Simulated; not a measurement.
# CuKF6, r2SCAN +U with spin-orbit coupling: a self-consistent calculation at fixed positions

Program: an electronic-structure code (development build), plane waves with its own PAW datasets. The cell is a known structure type with other elements put in, then strained and with its atoms displaced. It was generated, and needn't be a real material.

## Input

Lengths are in Å, energies in eV and positions fractional. Keys for the starting density, mixing and convergence are left out.

```yaml
crystal:
  lattice:
    - [3.546961, 2.067603, 2.449014]
    - [-3.576614, 2.060525, 2.498487]
    - [-0.020956, -4.16682, 2.506499]
  atoms:
    - { symbol: Cu, position: [0.988868, 0.992896, 0.994372], spin: 1, spin_axis: [-0.00431, -0.8569, 0.51546] }
    - { symbol: K, position: [0.50696, 0.499362, 0.499005] }
    - { symbol: F, position: [0.71905, 0.793113, 0.098257] }
    - { symbol: F, position: [0.10505, 0.720328, 0.790949] }
    - { symbol: F, position: [0.788962, 0.110698, 0.713953] }
    - { symbol: F, position: [0.281892, 0.207681, 0.905829] }
    - { symbol: F, position: [0.89281, 0.282436, 0.202186] }
    - { symbol: F, position: [0.222132, 0.901688, 0.279039] }
kpoints:
  mp_grid: { grid: [4, 4, 4], shift: [0.0, 0.0, 0.0] }
magnetization:
  noncollinear: true
  spin_orbit: true
scf:
  occupations: { method: gaussian, width: 0.0438 }
hamiltonian:
  pseudopotentials: { kind: paw_fr }
  xc: r2scan
  hubbard:
    projectors: all-electron-ortho-atomic
    sites: [{ species: Cu, l: d, u_eff: 1.65 }]
basis:
  ecutwfc: 500
```

## Result

- Free energy: -13024.3062 eV per cell, -1628.0383 eV per atom (its zero depends on the PAW datasets)
- Energy extrapolated to zero smearing: -13024.3062 eV per cell
- Valence electrons: 70
- k-points at the start of the run: 64
- Spin: spinor wavefunctions, with every site's spin moment under 0.01 μB

Electrons near each atom are the smooth valence density's integral over a sphere (radii in Å: Cu 1.40, K 1.40, F 0.96). The spheres may overlap, only waves up to 11 Å⁻¹ are summed, and the values aren't ionic charges.

| Atom | Electrons |
|---|---|
| Cu 1 | 21.46 |
| K 2 | 7.81 |
| F 3 | 6.71 |
| F 4 | 6.66 |
| F 5 | 6.66 |
| F 6 | 6.64 |
| F 7 | 6.65 |
| F 8 | 6.63 |

Eigenvalues of the Hubbard occupation matrices (spin and orbital together):

- Cu 1 3d: 0.67 0.67 0.68 0.68 0.99 0.99 0.99 0.99 0.99 0.99

Long-wave Fourier components of the smooth valence density, as its integral over the cell times exp(-iG·r), in electrons:

| h k l | d, Å | Re | Im |
|---|---|---|---|
| 0 0 1 | 4.805 | 21.1 | 0.42 |
| 0 1 0 | 4.773 | 20.6 | 0.31 |
| 1 0 0 | 4.722 | 19.7 | 1.40 |
| 1 0 -1 | 3.591 | 18.7 | -0.40 |
| 0 1 -1 | 3.585 | 18.5 | 0.31 |
| 1 -1 0 | 3.562 | 17.3 | -0.06 |
| 0 1 1 | 3.217 | 22.1 | 0.86 |
| 1 1 0 | 3.184 | 22.0 | 0.87 |
| 1 0 1 | 3.182 | 21.9 | 1.65 |
| 1 -1 -1 | 2.875 | 15.4 | 0.07 |
| 1 1 -1 | 2.864 | 15.1 | 0.52 |
| 1 -1 1 | 2.847 | 15.3 | 0.84 |
| 1 1 1 | 2.484 | -13.5 | 2.44 |
| 0 0 2 | 2.402 | 3.28 | 0.12 |

This state isn't known to be the ground state.
